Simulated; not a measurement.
# CmO, PBE: a self-consistent calculation at fixed positions

Program: an electronic-structure code (development build), plane waves with its own PAW datasets. The cell is strained, with displaced atoms. It was generated, and needn't be a real material.

## Input

Lengths are in Å, energies in eV and positions fractional. Keys for the starting density, mixing and convergence are left out.

```yaml
crystal:
  lattice:
    - [0.006871, 2.54562, 2.533645]
    - [2.567145, -0.000931, 2.541447]
    - [2.555878, 2.542155, 0.010336]
  atoms:
    - { symbol: Cm, position: [0.970363, 0.951066, 0.084708] }
    - { symbol: O, position: [0.450441, 0.480084, 0.480121] }
kpoints:
  mp_grid: { grid: [6, 6, 6], shift: [0.5, 0.0, 0.5] }
magnetization:
  spin_polarized: false
scf:
  occupations: { method: fermi_dirac }
  lower_state_search: "off"
hamiltonian:
  pseudopotentials: { kind: paw }
  xc: pbe
basis:
  ecutwfc: 420
```

## Result

- Free energy: -16760.1271 eV per cell, -8380.0636 eV per atom (its zero depends on the PAW datasets)
- Energy extrapolated to zero smearing: -16759.8857 eV per cell
- Valence electrons: 24
- k-points at the start of the run: 108
- Spin: not polarised

Electrons near each atom are the smooth valence density's integral over a sphere (radii in Å: Cm 1.40, O 0.95). The spheres may overlap, only waves up to 11 Å⁻¹ are summed, and the values aren't ionic charges.

| Atom | Electrons |
|---|---|
| Cm 1 | 15.59 |
| O 2 | 5.62 |

Long-wave Fourier components of the smooth valence density, as the integral over the cell of the density times exp(-iG·r), in electrons:

| h k l | d, Å | Re | Im |
|---|---|---|---|
| 0 1 0 | 2.946 | 4.65 | 2.31 |
| 1 1 1 | 2.945 | 5.75 | -2.71 |
| 1 0 0 | 2.934 | 5.08 | 0.40 |
| 0 0 1 | 2.929 | 3.78 | -5.34 |
| 0 1 1 | 2.558 | 11.7 | -0.82 |
| 1 0 1 | 2.544 | 11.1 | -1.04 |
| 1 1 0 | 2.532 | 10.6 | 5.42 |
| 1 2 1 | 1.806 | 6.27 | 2.82 |
| 1 -1 0 | 1.806 | 6.92 | -0.05 |
| 1 1 2 | 1.802 | 5.71 | -0.74 |
| 2 1 1 | 1.796 | 5.96 | 2.61 |
| 0 1 -1 | 1.794 | 5.48 | 3.24 |
| 1 0 -1 | 1.793 | 5.79 | 3.34 |
| 0 2 1 | 1.544 | 1.26 | -0.45 |

This state isn't known to be the ground state. Spin polarisation was switched off, and a magnetic state may lie much lower.
